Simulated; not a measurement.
# Sb8Rh4, a composed functional: a self-consistent calculation at fixed positions

Program: an electronic-structure code (development build), plane waves with its own PAW datasets. The cell matches entry 1540266 of the Crystallography Open Database, at 1.017 times its volume per atom.

## Input

Lengths are in Å, energies in eV and positions fractional. Keys for the starting density, mixing and convergence are left out.

```yaml
crystal:
  lattice:
    - [6.653759, 0.0, 0.0]
    - [0.0, 6.597436, 0.0]
    - [-3.03406, 0.0, 6.000965]
  atoms:
    - { symbol: Sb, position: [0.16, 0.633, 0.373] }
    - { symbol: Sb, position: [0.84, 0.133, 0.127] }
    - { symbol: Sb, position: [0.84, 0.367, 0.627] }
    - { symbol: Sb, position: [0.16, 0.867, 0.873] }
    - { symbol: Sb, position: [0.35, 0.36, 0.173] }
    - { symbol: Sb, position: [0.65, 0.86, 0.327] }
    - { symbol: Sb, position: [0.65, 0.64, 0.827] }
    - { symbol: Sb, position: [0.35, 0.14, 0.673] }
    - { symbol: Rh, position: [0.277, 0.0, 0.288] }
    - { symbol: Rh, position: [0.723, 0.5, 0.212] }
    - { symbol: Rh, position: [0.723, 0.0, 0.712] }
    - { symbol: Rh, position: [0.277, 0.5, 0.788] }
kpoints:
  mp_grid: { grid: [3, 3, 3], shift: [0.5, 0.5, 0.0] }
magnetization:
  spin_polarized: false
scf:
  occupations: { method: cold, width: 0.0647 }
  lower_state_search: "off"
hamiltonian:
  pseudopotentials: { kind: paw }
  xc: { exchange: { b88: 0.14, pbe: 0.86 }, correlation: pbe }
basis:
  ecutwfc: 420
```

## Result

- Free energy: -77525.2939 eV per cell, -6460.4412 eV per atom (its zero depends on the PAW datasets)
- Energy extrapolated to zero smearing: -77525.2939 eV per cell
- Valence electrons: 188
- k-points at the start of the run: 10
- Spin: not polarised

Electrons near each atom are the smooth valence density's integral over a sphere (radii in Å: Sb 1.40, Rh 1.40). The spheres may overlap, only waves up to 11 Å⁻¹ are summed, and the values aren't ionic charges.

| Atom | Electrons |
|---|---|
| Sb 1 | 13.14 |
| Sb 2 | 13.14 |
| Sb 3 | 13.14 |
| Sb 4 | 13.14 |
| Sb 5 | 13.25 |
| Sb 6 | 13.25 |
| Sb 7 | 13.25 |
| Sb 8 | 13.25 |
| Rh 9 | 16.49 |
| Rh 10 | 16.49 |
| Rh 11 | 16.49 |
| Rh 12 | 16.49 |

Long-wave Fourier components of the smooth valence density, as its integral over the cell times exp(-iG·r), in electrons:

| h k l | d, Å | Re | Im |
|---|---|---|---|
| 1 0 0 | 5.938 | -12.7 | 0.00 |
| 0 1 1 | 4.439 | -5.06 | 0.00 |
| 0 1 -1 | 4.439 | -5.06 | 0.00 |
| 1 1 0 | 4.414 | 0.16 | 0.00 |
| 1 -1 0 | 4.414 | -0.16 | 0.00 |
| 1 1 -1 | 4.312 | 34.1 | 0.00 |
| 1 -1 -1 | 4.312 | 34.1 | 0.00 |
| 1 0 -2 | 3.356 | -8.71 | 0.00 |
| 0 2 0 | 3.299 | 35.3 | 0.00 |
| 1 1 1 | 3.095 | 6.41 | 0.00 |
| 1 -1 1 | 3.095 | 6.41 | 0.00 |
| 0 0 2 | 3.001 | -59.3 | 0.00 |
| 1 1 -2 | 2.991 | 12.8 | 0.00 |
| 1 -1 -2 | 2.991 | -12.8 | 0.00 |

This state isn't known to be the ground state.
